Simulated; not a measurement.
# Be4Ho2N4, PBE: a self-consistent calculation at fixed positions

Program: an electronic-structure code (development build), plane waves with its own PAW datasets. The cell is a known structure type with other elements put in, then strained and with its atoms displaced. It was generated, and needn't be a real material.

## Input

Lengths are in Å, energies in eV and positions fractional. Keys for the starting density, mixing and convergence are left out.

```yaml
crystal:
  lattice:
    - [-2.716995, 2.684236, 3.532767]
    - [2.8159, -2.770257, 3.67043]
    - [2.67937, 2.732632, -3.596803]
  atoms:
    - { symbol: Be, position: [0.870272, 0.358985, 0.22607] }
    - { symbol: Be, position: [0.38128, 0.142116, 0.502881] }
    - { symbol: Be, position: [0.116191, 0.636646, 0.738203] }
    - { symbol: Be, position: [0.598681, 0.879505, 0.475924] }
    - { symbol: Ho, position: [0.204525, 0.241369, 0.959466] }
    - { symbol: Ho, position: [0.748567, 0.733903, 0.971213] }
    - { symbol: "N", position: [0.320727, 0.844925, 0.169731] }
    - { symbol: "N", position: [0.840876, 0.642068, 0.493193] }
    - { symbol: "N", position: [0.689539, 0.148183, 0.835023] }
    - { symbol: "N", position: [0.187039, 0.325561, 0.514151] }
kpoints:
  mp_grid: { grid: [4, 4, 5], shift: [0.5, 0.0, 0.5] }
magnetization:
  spin_polarized: false
scf:
  occupations: { method: fermi_dirac }
  lower_state_search: "off"
hamiltonian:
  pseudopotentials: { kind: paw }
  xc: pbe
basis:
  ecutwfc: 420
```

## Result

- Free energy: -24550.3075 eV per cell, -2455.0308 eV per atom (its zero depends on the PAW datasets)
- Energy extrapolated to zero smearing: -24549.6269 eV per cell
- Valence electrons: 70
- k-points at the start of the run: 40
- Spin: not polarised

Electrons near each atom are the smooth valence density's integral over a sphere (radii in Å: Be 1.31, Ho 1.40, N 1.02). The spheres may overlap, only waves up to 11 Å⁻¹ are summed, and the values aren't ionic charges.

| Atom | Electrons |
|---|---|
| Be 1 | 4.26 |
| Be 2 | 4.53 |
| Be 3 | 4.45 |
| Be 4 | 4.28 |
| Ho 5 | 19.06 |
| Ho 6 | 19.03 |
| N 7 | 5.16 |
| N 8 | 5.12 |
| N 9 | 5.18 |
| N 10 | 5.11 |

Long-wave Fourier components of the smooth valence density, as its integral over the cell times exp(-iG·r), in electrons:

| h k l | d, Å | Re | Im |
|---|---|---|---|
| 0 1 0 | 4.425 | -0.38 | -0.56 |
| 0 1 -1 | 4.378 | -1.41 | 0.75 |
| 1 0 -1 | 4.312 | 4.13 | 0.06 |
| 1 0 0 | 4.280 | 4.94 | 0.37 |
| 1 -1 0 | 3.882 | 25.0 | 1.75 |
| 0 0 1 | 3.831 | 24.7 | 6.80 |
| 1 1 -1 | 3.600 | -10.8 | -0.11 |
| 1 -1 -1 | 2.747 | 20.2 | -3.17 |
| 1 -1 1 | 2.708 | 16.3 | 8.20 |
| 0 2 -1 | 2.688 | -29.4 | 1.96 |
| 1 1 0 | 2.626 | -27.8 | -5.59 |
| 1 1 -2 | 2.621 | -28.2 | 4.93 |
| 2 0 -1 | 2.594 | -27.5 | -2.03 |
| 1 -2 0 | 2.356 | -12.8 | 2.10 |

This state isn't known to be the ground state.
